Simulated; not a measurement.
# Nb2Br6, PBE +U: a self-consistent calculation at fixed positions

Program: an electronic-structure code (development build), plane waves with its own PAW datasets. The cell is a known structure type with other elements put in, then strained and with its atoms displaced. It was generated, and needn't be a real material.

## Input

Lengths are in Å, energies in eV and positions fractional. Keys for the starting density, mixing and convergence are left out.

```yaml
crystal:
  lattice:
    - [3.887413, 6.668283, 0.005667]
    - [-3.793255, 6.613921, -0.146306]
    - [0.084116, -0.044942, 4.375438]
  atoms:
    - { symbol: Nb, position: [0.33447, 0.356547, 0.211733] }
    - { symbol: Nb, position: [0.669936, 0.685473, 0.738629] }
    - { symbol: Br, position: [0.376155, 0.923163, 0.285682] }
    - { symbol: Br, position: [0.087362, 0.283649, 0.746979] }
    - { symbol: Br, position: [0.722805, 0.365247, 0.256057] }
    - { symbol: Br, position: [0.642463, 0.080076, 0.76079] }
    - { symbol: Br, position: [0.897675, 0.698591, 0.25964] }
    - { symbol: Br, position: [0.314474, 0.593972, 0.744856] }
kpoints:
  mp_grid: { grid: [3, 3, 4], shift: [0.5, 0.5, 0.0] }
magnetization:
  spin_polarized: false
scf:
  occupations: { method: fermi_dirac }
  lower_state_search: "off"
hamiltonian:
  pseudopotentials: { kind: paw }
  xc: pbe
  hubbard:
    projectors: all-electron-ortho-atomic
    sites: [{ species: Nb, l: d, u_eff: 1.78 }]
basis:
  ecutwfc: 420
```

## Result

- Free energy: -25801.7617 eV per cell, -3225.2202 eV per atom (its zero depends on the PAW datasets)
- Energy extrapolated to zero smearing: -25801.6748 eV per cell
- Valence electrons: 68
- k-points at the start of the run: 19
- Spin: not polarised

Electrons near each atom are the smooth valence density's integral over a sphere (radii in Å: Nb 1.40, Br 1.40). The spheres may overlap, only waves up to 11 Å⁻¹ are summed, and the values aren't ionic charges.

| Atom | Electrons |
|---|---|
| Nb 1 | 10.80 |
| Nb 2 | 10.80 |
| Br 3 | 6.02 |
| Br 4 | 6.01 |
| Br 5 | 6.01 |
| Br 6 | 6.02 |
| Br 7 | 6.06 |
| Br 8 | 6.06 |

Eigenvalues of the Hubbard occupation matrices (for one spin):

- Nb 1 4d: 0.20 0.23 0.27 0.30 0.87
- Nb 2 4d: 0.21 0.23 0.26 0.30 0.86

Long-wave Fourier components of the smooth valence density, as its integral over the cell times exp(-iG·r), in electrons:

| h k l | d, Å | Re | Im |
|---|---|---|---|
| 1 0 0 | 6.688 | -12.3 | 1.41 |
| 1 1 0 | 6.639 | -12.4 | 0.93 |
| 0 1 0 | 6.603 | -12.6 | 0.10 |
| 0 0 1 | 4.372 | 0.12 | 0.33 |
| 2 1 0 | 3.859 | 6.13 | -3.57 |
| 1 -1 0 | 3.838 | 8.34 | 3.18 |
| 1 2 0 | 3.810 | 6.68 | -6.42 |
| 0 1 -1 | 3.722 | 6.23 | -4.21 |
| 1 0 1 | 3.700 | -8.04 | -1.72 |
| 1 1 -1 | 3.688 | -7.09 | 4.54 |
| 1 0 -1 | 3.621 | 7.25 | -1.38 |
| 1 1 1 | 3.616 | 6.78 | 1.95 |
| 0 1 1 | 3.573 | -8.54 | -1.19 |
| 2 0 0 | 3.344 | -11.2 | 2.01 |

This state isn't known to be the ground state.
